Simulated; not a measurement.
# In4Co4Ce4, PBE +U: a self-consistent calculation at fixed positions

Program: an electronic-structure code (development build), plane waves with its own PAW datasets. The cell is a known structure type with other elements put in, then strained and with its atoms displaced. It was generated, and needn't be a real material.

## Input

Lengths are in Å, energies in eV and positions fractional. Keys for the starting density, mixing and convergence are left out.

```yaml
crystal:
  lattice:
    - [7.629727, -0.055993, -0.012473]
    - [-0.034746, 4.684045, -0.027997]
    - [-0.013468, -0.048717, 8.197305]
  atoms:
    - { symbol: In, position: [0.145192, 0.266254, 0.064555] }
    - { symbol: In, position: [0.329139, 0.755277, 0.580476] }
    - { symbol: In, position: [0.643562, 0.274421, 0.459616] }
    - { symbol: In, position: [0.848664, 0.735319, 0.939369] }
    - { symbol: Co, position: [0.28021, 0.251666, 0.391369] }
    - { symbol: Co, position: [0.203283, 0.724398, 0.895303] }
    - { symbol: Co, position: [0.785779, 0.221087, 0.107697] }
    - { symbol: Co, position: [0.703556, 0.719937, 0.610268] }
    - { symbol: Ce, position: [0.023556, 0.247047, 0.684848] }
    - { symbol: Ce, position: [0.466423, 0.765288, 0.194043] }
    - { symbol: Ce, position: [0.53095, 0.238424, 0.814186] }
    - { symbol: Ce, position: [0.975051, 0.736526, 0.311757] }
kpoints:
  mp_grid: { grid: [3, 4, 3], shift: [0.5, 0.0, 0.0] }
magnetization:
  spin_polarized: false
scf:
  occupations: { method: fermi_dirac, width: 0.0382 }
hamiltonian:
  pseudopotentials: { kind: paw }
  xc: pbe
  hubbard:
    projectors: all-electron-ortho-atomic
    sites: [{ species: Ce, l: f, u: 6.4, j: 0.59 }]
basis:
  ecutwfc: 420
```

## Result

- Free energy: -69189.7863 eV per cell, -5765.8155 eV per atom (its zero depends on the PAW datasets)
- Energy extrapolated to zero smearing: -69189.7114 eV per cell
- Valence electrons: 168
- k-points at the start of the run: 19
- Spin: not polarised

Electrons near each atom are the smooth valence density's integral over a sphere (radii in Å: In 1.40, Co 1.39, Ce 1.40). The spheres may overlap, only waves up to 11 Å⁻¹ are summed, and the values aren't ionic charges.

| Atom | Electrons |
|---|---|
| In 1 | 11.56 |
| In 2 | 11.51 |
| In 3 | 11.58 |
| In 4 | 11.54 |
| Co 5 | 16.36 |
| Co 6 | 16.43 |
| Co 7 | 16.36 |
| Co 8 | 16.44 |
| Ce 9 | 9.20 |
| Ce 10 | 9.19 |
| Ce 11 | 9.22 |
| Ce 12 | 9.20 |

Eigenvalues of the Hubbard occupation matrices (for one spin):

- Ce 9 4f: 0.01 0.01 0.01 0.01 0.01 0.01 0.38
- Ce 10 4f: 0.00 0.01 0.01 0.01 0.01 0.01 0.40
- Ce 11 4f: 0.01 0.01 0.01 0.01 0.01 0.01 0.38
- Ce 12 4f: 0.01 0.01 0.01 0.01 0.01 0.01 0.39

Long-wave Fourier components of the smooth valence density, as its integral over the cell times exp(-iG·r), in electrons:

| h k l | d, Å | Re | Im |
|---|---|---|---|
| 0 0 1 | 8.197 | 0.06 | 2.13 |
| 1 0 0 | 7.629 | 1.90 | -1.03 |
| 1 0 -1 | 5.594 | 23.3 | 2.34 |
| 1 0 1 | 5.575 | 20.7 | -0.57 |
| 0 1 0 | 4.683 | -5.07 | -0.14 |
| 0 0 2 | 4.098 | 19.5 | -3.65 |
| 0 1 -1 | 4.088 | 27.1 | 4.81 |
| 0 1 1 | 4.046 | -22.3 | -2.45 |
| 1 -1 0 | 4.018 | -2.11 | 0.18 |
| 1 1 0 | 3.965 | -0.26 | 1.41 |
| 2 0 0 | 3.814 | -37.9 | -5.39 |
| 1 -1 1 | 3.620 | -16.0 | 4.47 |
| 1 0 -2 | 3.616 | -28.3 | -0.46 |
| 1 0 2 | 3.605 | 30.4 | 3.76 |

This state isn't known to be the ground state.
